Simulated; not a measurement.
# LaLi3Bi2, a composed functional: a self-consistent calculation at fixed positions

Program: an electronic-structure code (development build), plane waves with its own PAW datasets. The cell is a crystal's, with a point defect. It was generated, and needn't be a real material.

## Input

Lengths are in Å, energies in eV and positions fractional. Keys for the starting density, mixing and convergence are left out.

```yaml
crystal:
  lattice:
    - [4.643329, 0.09774, -0.08705]
    - [-2.237019, 3.968978, 0.040978]
    - [-0.139678, -0.00472, 7.580316]
  atoms:
    - { symbol: La, position: [0.332663, 0.664998, 0.651949] }
    - { symbol: Li, position: [0.663642, 0.321295, 0.346376] }
    - { symbol: Li, position: [0.020047, 0.001485, 0.504279] }
    - { symbol: Li, position: [0.997752, 0.012312, 0.994131] }
    - { symbol: Bi, position: [0.327947, 0.635553, 0.253111] }
    - { symbol: Bi, position: [0.661939, 0.326561, 0.749815] }
kpoints:
  mp_grid: { grid: [5, 5, 3], shift: [0.0, 0.0, 0.5] }
magnetization:
  spin_polarized: false
scf:
  occupations: { method: gaussian, width: 0.2166 }
  lower_state_search: "off"
hamiltonian:
  pseudopotentials: { kind: paw }
  xc: { exchange: { slater: 0.78, b88: 0.22 }, correlation: lda }
basis:
  ecutwfc: 420
```

## Result

- Free energy: -31115.2712 eV per cell, -5185.8785 eV per atom (its zero depends on the PAW datasets)
- Energy extrapolated to zero smearing: -31115.2670 eV per cell
- Valence electrons: 50
- k-points at the start of the run: 38
- Spin: not polarised

Electrons near each atom are the smooth valence density's integral over a sphere (radii in Å: La 1.40, Li 1.40, Bi 1.40). The spheres may overlap, only waves up to 11 Å⁻¹ are summed, and the values aren't ionic charges.

| Atom | Electrons |
|---|---|
| La 1 | 8.60 |
| Li 2 | 2.80 |
| Li 3 | 2.69 |
| Li 4 | 2.37 |
| Bi 5 | 13.02 |
| Bi 6 | 13.30 |

Long-wave Fourier components of the smooth valence density, as its integral over the cell times exp(-iG·r), in electrons:

| h k l | d, Å | Re | Im |
|---|---|---|---|
| 0 0 1 | 7.576 | -7.15 | 5.35 |
| 1 0 0 | 4.091 | -10.4 | -4.08 |
| 0 1 0 | 4.015 | -11.4 | 1.68 |
| 1 -1 0 | 3.945 | -8.76 | 4.07 |
| 0 0 2 | 3.788 | -18.3 | -2.92 |
| 1 0 -1 | 3.650 | 13.6 | 3.86 |
| 1 0 1 | 3.552 | -8.95 | 0.42 |
| 0 1 -1 | 3.548 | -8.07 | -2.34 |
| 0 1 1 | 3.548 | 12.4 | -1.26 |
| 1 -1 -1 | 3.545 | -9.53 | 1.13 |
| 1 -1 1 | 3.455 | 13.6 | -3.73 |
| 1 0 -2 | 2.826 | 15.8 | -0.31 |
| 1 -1 -2 | 2.776 | 6.63 | -1.70 |
| 0 1 -2 | 2.756 | 8.20 | -0.41 |

This state isn't known to be the ground state.
